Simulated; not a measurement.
# Au2Pr, PBE: a self-consistent calculation at fixed positions

Program: an electronic-structure code (development build), plane waves with its own PAW datasets. The cell is a known structure type with other elements put in, then strained and with its atoms displaced. It was generated, and needn't be a real material.

## Input

Lengths are in Å, energies in eV and positions fractional. Keys for the starting density, mixing and convergence are left out.

```yaml
crystal:
  lattice:
    - [0.015302, 3.727848, -0.003071]
    - [3.734065, 0.015302, 0.017621]
    - [1.853175, 1.875323, -4.551912]
  atoms:
    - { symbol: Au, position: [0.322788, 0.325197, 0.327837] }
    - { symbol: Au, position: [0.637608, 0.638957, 0.676683] }
    - { symbol: Pr, position: [0.979805, 0.989125, 0.063271] }
kpoints:
  mp_grid: { grid: [5, 5, 4], shift: [0.0, 0.5, 0.5] }
magnetization:
  spin_polarized: false
scf:
  occupations: { method: fermi_dirac }
  lower_state_search: "off"
hamiltonian:
  pseudopotentials: { kind: paw }
  xc: pbe
basis:
  ecutwfc: 420
```

## Result

- Free energy: -33234.3398 eV per cell, -11078.1133 eV per atom (its zero depends on the PAW datasets)
- Energy extrapolated to zero smearing: -33234.1245 eV per cell
- Valence electrons: 51
- k-points at the start of the run: 50
- Spin: not polarised

Electrons near each atom are the smooth valence density's integral over a sphere (radii in Å: Au 1.40, Pr 1.40). The spheres may overlap, only waves up to 11 Å⁻¹ are summed, and the values aren't ionic charges.

| Atom | Electrons |
|---|---|
| Au 1 | 17.98 |
| Au 2 | 17.89 |
| Pr 3 | 10.58 |

Long-wave Fourier components of the smooth valence density, as its integral over the cell times exp(-iG·r), in electrons:

| h k l | d, Å | Re | Im |
|---|---|---|---|
| 0 0 1 | 4.559 | -5.94 | -3.16 |
| 0 1 0 | 3.467 | -7.71 | -1.16 |
| 1 0 1 | 3.453 | -6.36 | -3.25 |
| 1 0 0 | 3.449 | -7.64 | -0.92 |
| 0 1 1 | 3.444 | -6.42 | -3.46 |
| 1 1 1 | 2.649 | 24.6 | 3.65 |
| 1 -1 0 | 2.627 | 25.0 | 0.50 |
| 0 1 -1 | 2.368 | 21.1 | 3.89 |
| 1 0 2 | 2.358 | 20.7 | -0.49 |
| 1 0 -1 | 2.354 | 20.8 | 4.25 |
| 0 1 2 | 2.346 | 20.4 | -0.85 |
| 1 1 0 | 2.296 | -3.17 | -0.91 |
| 1 1 2 | 2.285 | -5.84 | -3.85 |
| 1 -1 1 | 2.284 | -4.53 | -1.15 |

This state isn't known to be the ground state.
